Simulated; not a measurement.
# GeSe, a composed functional: a self-consistent calculation at fixed positions

Program: an electronic-structure code (development build), plane waves with its own PAW datasets. The cell is a known structure type with other elements put in, at an estimated volume. It was generated, and needn't be a real material.

## Input

Lengths are in Å, energies in eV and positions fractional. Keys for the starting density, mixing and convergence are left out.

```yaml
crystal:
  lattice:
    - [0.0, 2.829534, 2.829534]
    - [2.829534, 0.0, 2.829534]
    - [2.829534, 2.829534, 0.0]
  atoms:
    - { symbol: Ge, position: [0.0, 0.0, 0.0] }
    - { symbol: Se, position: [0.25, 0.25, 0.25] }
kpoints:
  mp_grid: { grid: [6, 6, 6], shift: [0.0, 0.0, 0.0] }
magnetization:
  spin_polarized: false
scf:
  occupations: { method: gaussian, width: 0.0453 }
  lower_state_search: "off"
hamiltonian:
  pseudopotentials: { kind: paw }
  xc: { exchange: r2scan, correlation: pbesol }
basis:
  ecutwfc: 500
```

## Result

- Free energy: -9790.9727 eV per cell, -4895.4863 eV per atom (its zero depends on the PAW datasets)
- Energy extrapolated to zero smearing: -9790.9718 eV per cell
- Valence electrons: 30
- k-points at the start of the run: 16
- Spin: not polarised

Electrons near each atom are the smooth valence density's integral over a sphere (radii in Å: Ge 1.40, Se 1.40). The spheres may overlap, only waves up to 11 Å⁻¹ are summed, and the values aren't ionic charges.

| Atom | Electrons |
|---|---|
| Ge 1 | 12.91 |
| Se 2 | 15.26 |

Long-wave Fourier components of the smooth valence density, as its integral over the cell times exp(-iG·r), in electrons:

| h k l | d, Å | Re | Im |
|---|---|---|---|
| 0 0 1 | 3.267 | 10.1 | -11.5 |
| 0 1 0 | 3.267 | 10.1 | -11.5 |
| 1 0 0 | 3.267 | 10.1 | -11.5 |
| 1 1 1 | 3.267 | 10.1 | 11.5 |
| 0 1 1 | 2.829 | -1.14 | 0.00 |
| 1 0 1 | 2.829 | -1.14 | 0.00 |
| 1 1 0 | 2.829 | -1.14 | 0.00 |
| 0 1 -1 | 2.001 | 15.1 | 0.00 |
| 1 0 -1 | 2.001 | 15.1 | 0.00 |
| 1 1 2 | 2.001 | 15.1 | 0.00 |
| 1 2 1 | 2.001 | 15.1 | 0.00 |
| 1 -1 0 | 2.001 | 15.1 | 0.00 |
| 2 1 1 | 2.001 | 15.1 | 0.00 |
| 0 1 2 | 1.706 | 6.37 | 6.51 |

This state isn't known to be the ground state.
